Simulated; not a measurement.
# Pt4Zr4Ge4, r2SCAN with spin-orbit coupling: a self-consistent calculation at fixed positions

Program: an electronic-structure code (development build), plane waves with its own PAW datasets. The cell is strained, with displaced atoms. It was generated, and needn't be a real material.

## Input

Lengths are in Å, energies in eV and positions fractional. Keys for the starting density, mixing and convergence are left out.

```yaml
crystal:
  lattice:
    - [6.694808, 0.051627, -0.059513]
    - [0.030824, 3.962854, 0.031632]
    - [-0.068512, 0.060992, 7.78423]
  atoms:
    - { symbol: Pt, position: [0.150681, 0.220089, 0.076288] }
    - { symbol: Pt, position: [0.337366, 0.77253, 0.588533] }
    - { symbol: Pt, position: [0.641209, 0.272369, 0.426711] }
    - { symbol: Pt, position: [0.862263, 0.70934, 0.945877] }
    - { symbol: Zr, position: [0.986903, 0.227455, 0.663585] }
    - { symbol: Zr, position: [0.471022, 0.735939, 0.165258] }
    - { symbol: Zr, position: [0.510577, 0.203255, 0.805816] }
    - { symbol: Zr, position: [0.950813, 0.738512, 0.312487] }
    - { symbol: Ge, position: [0.253208, 0.230316, 0.381901] }
    - { symbol: Ge, position: [0.254697, 0.750643, 0.905876] }
    - { symbol: Ge, position: [0.76396, 0.27712, 0.111922] }
    - { symbol: Ge, position: [0.765935, 0.745109, 0.612401] }
kpoints:
  mp_grid: { grid: [3, 5, 3], shift: [0.0, 0.5, 0.5] }
magnetization:
  noncollinear: true
  spin_orbit: true
scf:
  occupations: { method: cold, width: 0.2186 }
hamiltonian:
  pseudopotentials: { kind: paw_fr }
  xc: r2scan
basis:
  ecutwfc: 500
```

## Result

- Free energy: -84018.4151 eV per cell, -7001.5346 eV per atom (its zero depends on the PAW datasets)
- Energy extrapolated to zero smearing: -84018.4259 eV per cell
- Valence electrons: 176
- k-points at the start of the run: 23
- Spin: spinor wavefunctions, with every site's spin moment under 0.01 μB

Electrons near each atom are the smooth valence density's integral over a sphere (radii in Å: Pt 1.40, Zr 1.40, Ge 1.40). The spheres may overlap, only waves up to 11 Å⁻¹ are summed, and the values aren't ionic charges.

| Atom | Electrons |
|---|---|
| Pt 1 | 17.30 |
| Pt 2 | 17.15 |
| Pt 3 | 17.19 |
| Pt 4 | 17.25 |
| Zr 5 | 10.11 |
| Zr 6 | 10.08 |
| Zr 7 | 10.01 |
| Zr 8 | 10.05 |
| Ge 9 | 13.40 |
| Ge 10 | 13.59 |
| Ge 11 | 13.65 |
| Ge 12 | 13.54 |

Long-wave Fourier components of the smooth valence density, as the integral over the cell of the density times exp(-iG·r), in electrons:

| h k l | d, Å | Re | Im |
|---|---|---|---|
| 0 0 1 | 7.783 | 2.13 | -2.16 |
| 1 0 0 | 6.693 | 2.72 | 0.59 |
| 1 0 -1 | 5.120 | 15.0 | -1.06 |
| 1 0 1 | 5.030 | 17.0 | -4.44 |
| 0 1 0 | 3.962 | 0.42 | 0.44 |
| 0 0 2 | 3.891 | 22.1 | -7.62 |
| 0 1 1 | 3.554 | -26.4 | 7.29 |
| 0 1 -1 | 3.508 | 20.8 | 0.32 |
| 1 1 0 | 3.433 | -0.56 | -8.68 |
| 1 0 -2 | 3.390 | -3.89 | 3.29 |
| 1 -1 0 | 3.386 | -2.63 | -11.8 |
| 2 0 0 | 3.347 | -29.6 | 10.8 |
| 1 0 2 | 3.338 | 11.1 | -3.94 |
| 1 1 1 | 3.147 | -3.68 | -3.19 |

This state isn't known to be the ground state.
